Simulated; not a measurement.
# Cu5Tb, PBE: a self-consistent calculation at fixed positions

Program: an electronic-structure code (development build), plane waves with its own PAW datasets. The cell matches entry 2106138 of the Crystallography Open Database, at 1.036 times its volume per atom.

## Input

Lengths are in Å, energies in eV and positions fractional. Keys for the starting density, mixing and convergence are left out.

```yaml
crystal:
  lattice:
    - [5.088904, 0.0, 0.0]
    - [-2.544452, 4.407122, 0.0]
    - [0.0, 0.0, 4.137896]
  atoms:
    - { symbol: Cu, position: [0.5, 0.0, 0.5] }
    - { symbol: Cu, position: [0.5, 0.5, 0.5] }
    - { symbol: Cu, position: [0.0, 0.5, 0.5] }
    - { symbol: Tb, position: [0.0, 0.0, 0.0] }
    - { symbol: Cu, position: [0.3333, 0.6667, 0.0] }
    - { symbol: Cu, position: [0.6666, 0.3333, 0.0] }
kpoints:
  mp_grid: { grid: [4, 4, 4], shift: [0.0, 0.0, 0.5] }
magnetization:
  spin_polarized: false
scf:
  occupations: { method: fermi_dirac }
  lower_state_search: "off"
hamiltonian:
  pseudopotentials: { kind: paw }
  xc: pbe
basis:
  ecutwfc: 420
```

## Result

- Free energy: -43065.5200 eV per cell, -7177.5867 eV per atom (its zero depends on the PAW datasets)
- Energy extrapolated to zero smearing: -43065.0557 eV per cell
- Valence electrons: 114
- k-points at the start of the run: 14
- Spin: not polarised

Electrons near each atom are the smooth valence density's integral over a sphere (radii in Å: Cu 1.40, Tb 1.40). The spheres may overlap, only waves up to 11 Å⁻¹ are summed, and the values aren't ionic charges.

| Atom | Electrons |
|---|---|
| Cu 1 | 18.70 |
| Cu 2 | 18.70 |
| Cu 3 | 18.70 |
| Tb 4 | 16.93 |
| Cu 5 | 18.67 |
| Cu 6 | 18.67 |

Long-wave Fourier components of the smooth valence density, as its integral over the cell times exp(-iG·r), in electrons:

| h k l | d, Å | Re | Im |
|---|---|---|---|
| 0 1 0 | 4.407 | -18.6 | 0.00 |
| 1 0 0 | 4.407 | -18.6 | -0.01 |
| 1 -1 0 | 4.407 | -18.6 | -0.01 |
| 0 0 1 | 4.138 | -2.09 | 0.00 |
| 0 1 1 | 3.017 | 11.7 | 0.00 |
| 0 1 -1 | 3.017 | 11.7 | 0.00 |
| 1 0 1 | 3.017 | 11.7 | 0.00 |
| 1 0 -1 | 3.017 | 11.7 | 0.00 |
| 1 -1 1 | 3.017 | 11.7 | 0.00 |
| 1 -1 -1 | 3.017 | 11.7 | 0.00 |
| 1 1 0 | 2.545 | 23.5 | 0.01 |
| 1 -2 0 | 2.545 | 23.5 | 0.01 |
| 2 -1 0 | 2.545 | 23.5 | 0.02 |
| 0 2 0 | 2.204 | 33.1 | 0.00 |

This state isn't known to be the ground state.
